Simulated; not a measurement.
# S4K2Cr2, r2SCAN: a self-consistent calculation at fixed positions

Program: an electronic-structure code (development build), plane waves with its own PAW datasets. The cell matches entry 1538538 of the Crystallography Open Database, at 1.015 times its volume per atom.

## Input

Lengths are in Å, energies in eV and positions fractional. Keys for the starting density, mixing and convergence are left out.

```yaml
crystal:
  lattice:
    - [1.81822126, 1.04975391, 7.0892839]
    - [-1.81822126, 1.04975391, 7.0892839]
    - [0.0, -4.19899556, 14.17856779]
  atoms:
    - { symbol: S, position: [0.276, 0.276, 0.138] }
    - { symbol: S, position: [0.276, 0.276, 0.638] }
    - { symbol: S, position: [0.724, 0.724, 0.362] }
    - { symbol: S, position: [0.724, 0.724, 0.862] }
    - { symbol: K, position: [0.5, 0.5, 0.25] }
    - { symbol: K, position: [0.5, 0.5, 0.75] }
    - { symbol: Cr, position: [0.0, 0.0, 0.0] }
    - { symbol: Cr, position: [0.0, 0.0, 0.5] }
kpoints:
  mp_grid: { grid: [6, 6, 3], shift: [0.5, 0.5, 0.0] }
magnetization:
  spin_polarized: true
scf:
  occupations: { method: fermi_dirac }
hamiltonian:
  pseudopotentials: { kind: paw }
  xc: r2scan
basis:
  ecutwfc: 500
```

## Result

- Free energy: -13483.6966 eV per cell, -1685.4621 eV per atom (its zero depends on the PAW datasets)
- Energy extrapolated to zero smearing: -13483.6966 eV per cell
- Valence electrons: 70
- k-points at the start of the run: 33
- Spin: collinear
- Total spin moment of the cell: about 6.0 μB

Electrons near each atom are the smooth valence density's integral over a sphere (radii in Å: S 1.32, K 1.40, Cr 1.40). The spheres may overlap, only waves up to 11 Å⁻¹ are summed, and the values aren't ionic charges. The spin moments are the program's own, from other spheres that don't overlap.

| Atom | Electrons | Spin moment, μB |
|---|---|---|
| S 1 | 5.46 | -0.07 |
| S 2 | 5.46 | -0.07 |
| S 3 | 5.46 | -0.07 |
| S 4 | 5.46 | -0.07 |
| K 5 | 7.88 | 0.00 |
| K 6 | 7.88 | 0.00 |
| Cr 7 | 13.31 | 2.81 |
| Cr 8 | 13.31 | 2.81 |

Long-wave Fourier components of the smooth valence density, as its integral over the cell times exp(-iG·r), in electrons:

| h k l | d, Å | Re | Im |
|---|---|---|---|
| 1 1 2 | 7.089 | 19.9 | 0.00 |
| 2 2 4 | 3.545 | 24.1 | 0.00 |
| 1 0 0 | 3.115 | 6.81 | 0.00 |
| 0 1 0 | 3.115 | 6.81 | 0.00 |
| 0 0 2 | 3.115 | 6.81 | 0.00 |
| 1 1 0 | 3.020 | 18.6 | 0.00 |
| 0 1 2 | 3.020 | 18.6 | 0.00 |
| 1 0 2 | 3.020 | 18.6 | 0.00 |
| 1 2 2 | 2.710 | 33.6 | 0.00 |
| 2 1 2 | 2.710 | 33.6 | 0.00 |
| 1 1 4 | 2.710 | 33.6 | 0.00 |
| 2 2 2 | 2.531 | 2.70 | 0.00 |
| 2 1 4 | 2.531 | 2.70 | 0.00 |
| 1 2 4 | 2.531 | 2.70 | 0.00 |

This state isn't known to be the ground state.
